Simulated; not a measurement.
# F2Ba2O2Pd, r2SCAN: a self-consistent calculation at fixed positions

Program: an electronic-structure code (development build), plane waves with its own PAW datasets. The cell is strained, with displaced atoms. It was generated, and needn't be a real material.

## Input

Lengths are in Å, energies in eV and positions fractional. Keys for the starting density, mixing and convergence are left out.

```yaml
crystal:
  lattice:
    - [0.086967, 3.902262, 0.025092]
    - [3.987898, 0.086967, -0.08821]
    - [2.187077, 1.952047, -7.212838]
  atoms:
    - { symbol: F, position: [0.727576, 0.252393, 0.505565] }
    - { symbol: F, position: [0.268655, 0.7398, 0.497151] }
    - { symbol: Ba, position: [0.343937, 0.364984, 0.271074] }
    - { symbol: Ba, position: [0.620993, 0.637544, 0.731086] }
    - { symbol: O, position: [0.468353, 0.973728, 0.004555] }
    - { symbol: O, position: [0.997516, 0.506739, 0.996858] }
    - { symbol: Pd, position: [0.993863, 0.014215, 0.008858] }
kpoints:
  mp_grid: { grid: [5, 5, 3], shift: [0.5, 0.5, 0.0] }
magnetization:
  spin_polarized: false
scf:
  occupations: { method: cold, width: 0.0544 }
  lower_state_search: "off"
hamiltonian:
  pseudopotentials: { kind: paw }
  xc: r2scan
basis:
  ecutwfc: 500
```

## Result

- Free energy: -21678.9533 eV per cell, -3096.9933 eV per atom (its zero depends on the PAW datasets)
- Energy extrapolated to zero smearing: -21678.9533 eV per cell
- Valence electrons: 64
- k-points at the start of the run: 38
- Spin: not polarised

Electrons near each atom are the smooth valence density's integral over a sphere (radii in Å: F 0.96, Ba 1.40, O 0.95, Pd 1.40). The spheres may overlap, only waves up to 11 Å⁻¹ are summed, and the values aren't ionic charges.

| Atom | Electrons |
|---|---|
| F 1 | 6.77 |
| F 2 | 6.77 |
| Ba 3 | 7.45 |
| Ba 4 | 7.44 |
| O 5 | 5.78 |
| O 6 | 5.74 |
| Pd 7 | 17.90 |

Long-wave Fourier components of the smooth valence density, as the integral over the cell of the density times exp(-iG·r), in electrons:

| h k l | d, Å | Re | Im |
|---|---|---|---|
| 0 0 1 | 7.176 | 12.5 | -0.85 |
| 0 1 1 | 3.881 | 7.38 | -1.05 |
| 0 1 0 | 3.795 | 6.28 | -0.09 |
| 1 0 0 | 3.776 | 5.56 | -1.11 |
| 1 0 1 | 3.750 | 8.04 | -1.58 |
| 0 0 2 | 3.588 | 26.0 | -1.61 |
| 0 1 2 | 3.128 | 16.7 | -2.01 |
| 1 0 -1 | 3.043 | 19.4 | 0.80 |
| 1 0 2 | 3.002 | 16.3 | -0.69 |
| 0 1 -1 | 2.997 | 17.3 | 0.79 |
| 1 1 1 | 2.850 | -1.98 | -2.33 |
| 1 -1 0 | 2.726 | -2.54 | 1.81 |
| 1 1 2 | 2.668 | 12.1 | -2.90 |
| 1 1 0 | 2.630 | 11.8 | -1.60 |

This state isn't known to be the ground state.
